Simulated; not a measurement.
# O8Nb2Si2, PBEsol: a self-consistent calculation at fixed positions

Program: an electronic-structure code (development build), plane waves with its own PAW datasets. The cell is a known structure type with other elements put in, then strained and with its atoms displaced. It was generated, and needn't be a real material.

## Input

Lengths are in Å, energies in eV and positions fractional. Keys for the starting density, mixing and convergence are left out.

```yaml
crystal:
  lattice:
    - [0.000679, 3.800968, 0.01737]
    - [6.356215, -1.89935, -0.026229]
    - [2.059044, -0.028469, -6.30101]
  atoms:
    - { symbol: O, position: [0.113346, 0.268692, 0.491606] }
    - { symbol: O, position: [0.843815, 0.723047, 0.513952] }
    - { symbol: O, position: [0.255753, 0.524414, 0.84915] }
    - { symbol: O, position: [0.729703, 0.484901, 0.147973] }
    - { symbol: Nb, position: [0.099613, 0.203341, 0.774215] }
    - { symbol: Nb, position: [0.902365, 0.785329, 0.231076] }
    - { symbol: O, position: [0.37964, 0.722336, 0.19928] }
    - { symbol: O, position: [0.660802, 0.283235, 0.793452] }
    - { symbol: O, position: [0.074451, 0.102336, 0.138644] }
    - { symbol: O, position: [0.976098, 0.89714, 0.858956] }
    - { symbol: Si, position: [0.205779, 0.401802, 0.190137] }
    - { symbol: Si, position: [0.819792, 0.606532, 0.815903] }
kpoints:
  mp_grid: { grid: [5, 3, 3], shift: [0.0, 0.5, 0.5] }
magnetization:
  spin_polarized: false
scf:
  occupations: { method: gaussian, width: 0.0169 }
  lower_state_search: "off"
hamiltonian:
  pseudopotentials: { kind: paw }
  xc: pbesol
basis:
  ecutwfc: 420
```

## Result

- Free energy: -14726.4336 eV per cell, -1227.2028 eV per atom (its zero depends on the PAW datasets)
- Energy extrapolated to zero smearing: -14726.4329 eV per cell
- Valence electrons: 82
- k-points at the start of the run: 23
- Spin: not polarised

Electrons near each atom are the smooth valence density's integral over a sphere (radii in Å: O 0.95, Nb 1.40, Si 1.40). The spheres may overlap, only waves up to 11 Å⁻¹ are summed, and the values aren't ionic charges.

| Atom | Electrons |
|---|---|
| O 1 | 5.77 |
| O 2 | 5.77 |
| O 3 | 5.71 |
| O 4 | 5.73 |
| Nb 5 | 12.36 |
| Nb 6 | 12.30 |
| O 7 | 5.80 |
| O 8 | 5.78 |
| O 9 | 5.71 |
| O 10 | 5.77 |
| Si 11 | 3.89 |
| Si 12 | 3.99 |

Long-wave Fourier components of the smooth valence density, as its integral over the cell times exp(-iG·r), in electrons:

| h k l | d, Å | Re | Im |
|---|---|---|---|
| 0 0 1 | 6.295 | 10.9 | 0.26 |
| 0 1 0 | 6.037 | -4.76 | 0.62 |
| 0 1 1 | 5.257 | 19.2 | 0.74 |
| 0 1 -1 | 3.803 | -17.4 | -0.17 |
| 1 0 0 | 3.629 | 22.6 | -0.01 |
| 1 -1 0 | 3.622 | 21.8 | -0.64 |
| 1 -1 -1 | 3.289 | 4.32 | 0.08 |
| 1 0 1 | 3.267 | 3.50 | -0.12 |
| 0 1 2 | 3.237 | 1.77 | 0.04 |
| 0 0 2 | 3.148 | -17.7 | -0.30 |
| 0 2 1 | 3.131 | 12.1 | 0.12 |
| 1 0 -1 | 3.034 | -5.10 | -3.32 |
| 0 2 0 | 3.018 | -16.9 | -1.52 |
| 1 -1 1 | 3.009 | -5.50 | -2.43 |

This state isn't known to be the ground state.
